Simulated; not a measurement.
# Ga2Ca2O2, r2SCAN with spin-orbit coupling: a self-consistent calculation at fixed positions

Program: an electronic-structure code (development build), plane waves with its own PAW datasets. The cell is a known structure type with other elements put in, at an estimated volume. It was generated, and needn't be a real material.

## Input

Lengths are in Å, energies in eV and positions fractional. Keys for the starting density, mixing and convergence are left out.

```yaml
crystal:
  lattice:
    - [3.544429, 0.0, 0.0]
    - [0.0, 3.544429, 0.0]
    - [0.0, 0.0, 7.503864]
  atoms:
    - { symbol: Ga, position: [0.0, 0.5, 0.0839] }
    - { symbol: Ga, position: [0.5, 0.0, 0.9161] }
    - { symbol: Ca, position: [0.0, 0.5, 0.6503] }
    - { symbol: Ca, position: [0.5, 0.0, 0.3497] }
    - { symbol: O, position: [0.0, 0.5, 0.33] }
    - { symbol: O, position: [0.5, 0.0, 0.67] }
kpoints:
  mp_grid: { grid: [5, 5, 3], shift: [0.5, 0.5, 0.5] }
magnetization:
  noncollinear: true
  spin_orbit: true
scf:
  occupations: { method: fermi_dirac }
hamiltonian:
  pseudopotentials: { kind: paw_fr }
  xc: r2scan
basis:
  ecutwfc: 500
```

## Result

- Free energy: -12359.6722 eV per cell, -2059.9454 eV per atom (its zero depends on the PAW datasets)
- Energy extrapolated to zero smearing: -12359.6231 eV per cell
- Valence electrons: 58
- k-points at the start of the run: 12
- Spin: spinor wavefunctions, with every site's spin moment under 0.01 μB

Electrons near each atom are the smooth valence density's integral over a sphere (radii in Å: Ga 1.40, Ca 1.40, O 0.95). The spheres may overlap, only waves up to 11 Å⁻¹ are summed, and the values aren't ionic charges.

| Atom | Electrons |
|---|---|
| Ga 1 | 12.31 |
| Ga 2 | 12.31 |
| Ca 3 | 8.61 |
| Ca 4 | 8.61 |
| O 5 | 5.72 |
| O 6 | 5.72 |

Long-wave Fourier components of the smooth valence density, as its integral over the cell times exp(-iG·r), in electrons:

| h k l | d, Å | Re | Im |
|---|---|---|---|
| 0 0 1 | 7.504 | 5.15 | 0.00 |
| 0 0 2 | 3.752 | 0.72 | 0.00 |
| 0 1 1 | 3.205 | 0.00 | 7.99 |
| 0 1 -1 | 3.205 | 0.00 | -7.99 |
| 1 0 1 | 3.205 | 0.00 | -7.99 |
| 1 0 -1 | 3.205 | 0.00 | 7.99 |
| 0 1 2 | 2.576 | 0.00 | 16.7 |
| 0 1 -2 | 2.576 | 0.00 | -16.7 |
| 1 0 2 | 2.576 | 0.00 | -16.7 |
| 1 0 -2 | 2.576 | 0.00 | 16.7 |
| 1 1 0 | 2.506 | -33.8 | 0.00 |
| 1 -1 0 | 2.506 | -33.8 | 0.00 |
| 0 0 3 | 2.501 | 17.1 | 0.00 |
| 1 1 1 | 2.377 | -4.64 | 0.00 |

This state isn't known to be the ground state.
